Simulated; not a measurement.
# GdSb, PBE: a self-consistent calculation at fixed positions

Program: an electronic-structure code (development build), plane waves with its own PAW datasets. The cell matches entry 9008639 of the Crystallography Open Database, at 0.972 times its volume per atom.

## Input

Lengths are in Å, energies in eV and positions fractional. Keys for the starting density, mixing and convergence are left out.

```yaml
crystal:
  lattice:
    - [0.0, 3.079258, 3.079258]
    - [3.079258, 0.0, 3.079258]
    - [3.079258, 3.079258, 0.0]
  atoms:
    - { symbol: Gd, position: [0.0, 0.0, 0.0] }
    - { symbol: Sb, position: [0.5, 0.5, 0.5] }
kpoints:
  mp_grid: { grid: [5, 5, 5], shift: [0.0, 0.0, 0.0] }
magnetization:
  spin_polarized: false
scf:
  occupations: { method: fermi_dirac }
  lower_state_search: "off"
hamiltonian:
  pseudopotentials: { kind: paw }
  xc: pbe
basis:
  ecutwfc: 420
```

## Result

- Free energy: -15811.8071 eV per cell, -7905.9036 eV per atom (its zero depends on the PAW datasets)
- Energy extrapolated to zero smearing: -15811.3790 eV per cell
- Valence electrons: 33
- k-points at the start of the run: 10
- Spin: not polarised

Electrons near each atom are the smooth valence density's integral over a sphere (radii in Å: Gd 1.40, Sb 1.40). The spheres may overlap, only waves up to 11 Å⁻¹ are summed, and the values aren't ionic charges.

| Atom | Electrons |
|---|---|
| Gd 1 | 15.85 |
| Sb 2 | 13.31 |

Long-wave Fourier components of the smooth valence density, as its integral over the cell times exp(-iG·r), in electrons:

| h k l | d, Å | Re | Im |
|---|---|---|---|
| 0 1 0 | 3.556 | 1.78 | 0.00 |
| 1 0 0 | 3.556 | 1.78 | 0.00 |
| 0 0 1 | 3.556 | 1.78 | 0.00 |
| 1 1 1 | 3.556 | 1.78 | 0.00 |
| 0 1 1 | 3.079 | 19.8 | 0.00 |
| 1 0 1 | 3.079 | 19.8 | 0.00 |
| 1 1 0 | 3.079 | 19.8 | 0.00 |
| 1 -1 0 | 2.177 | 13.9 | 0.00 |
| 0 1 -1 | 2.177 | 13.9 | 0.00 |
| 1 0 -1 | 2.177 | 13.9 | 0.00 |
| 1 2 1 | 2.177 | 13.9 | 0.00 |
| 2 1 1 | 2.177 | 13.9 | 0.00 |
| 1 1 2 | 2.177 | 13.9 | 0.00 |
| 0 2 1 | 1.857 | 0.60 | 0.00 |

This state isn't known to be the ground state.
